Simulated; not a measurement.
# Pt2Ba2, r2SCAN: a self-consistent calculation at fixed positions

Program: an electronic-structure code (development build), plane waves with its own PAW datasets. The cell is strained, with displaced atoms. It was generated, and needn't be a real material.

## Input

Lengths are in Å, energies in eV and positions fractional. Keys for the starting density, mixing and convergence are left out.

```yaml
crystal:
  lattice:
    - [2.533401, 4.370763, 0.02117]
    - [-2.520888, 4.363539, 0.002131]
    - [0.020406, 0.014419, 5.404173]
  atoms:
    - { symbol: Pt, position: [0.935882, 0.080332, 0.925077] }
    - { symbol: Pt, position: [0.972892, 0.009468, 0.504466] }
    - { symbol: Ba, position: [0.330981, 0.293722, 0.246958] }
    - { symbol: Ba, position: [0.621316, 0.666898, 0.7218] }
kpoints:
  mp_grid: { grid: [4, 4, 4], shift: [0.5, 0.5, 0.0] }
magnetization:
  spin_polarized: false
scf:
  occupations: { method: fermi_dirac }
  lower_state_search: "off"
hamiltonian:
  pseudopotentials: { kind: paw }
  xc: r2scan
basis:
  ecutwfc: 500
```

## Result

- Free energy: -37004.7174 eV per cell, -9251.1794 eV per atom (its zero depends on the PAW datasets)
- Energy extrapolated to zero smearing: -37004.6953 eV per cell
- Valence electrons: 56
- k-points at the start of the run: 32
- Spin: not polarised

Electrons near each atom are the smooth valence density's integral over a sphere (radii in Å: Pt 1.40, Ba 1.40). The spheres may overlap, only waves up to 11 Å⁻¹ are summed, and the values aren't ionic charges.

| Atom | Electrons |
|---|---|
| Pt 1 | 17.26 |
| Pt 2 | 17.26 |
| Ba 3 | 7.41 |
| Ba 4 | 7.49 |

Long-wave Fourier components of the smooth valence density, as the integral over the cell of the density times exp(-iG·r), in electrons:

| h k l | d, Å | Re | Im |
|---|---|---|---|
| 0 0 1 | 5.404 | -2.73 | 7.24 |
| 1 0 0 | 4.380 | 20.2 | 6.98 |
| 0 1 0 | 4.369 | 22.2 | -8.26 |
| 1 1 0 | 4.367 | 22.9 | -1.43 |
| 1 0 1 | 3.418 | -10.4 | 6.06 |
| 1 1 1 | 3.405 | 6.40 | 6.08 |
| 0 1 -1 | 3.404 | 2.67 | -9.53 |
| 0 1 1 | 3.391 | -7.27 | -1.06 |
| 1 1 -1 | 3.388 | -8.68 | -9.42 |
| 1 0 -1 | 3.388 | 7.25 | -2.76 |
| 0 0 2 | 2.702 | 10.1 | 6.31 |
| 1 -1 0 | 2.527 | 18.7 | 9.24 |
| 2 1 0 | 2.526 | 21.3 | 7.02 |
| 1 2 0 | 2.520 | 20.5 | -2.90 |

This state isn't known to be the ground state.
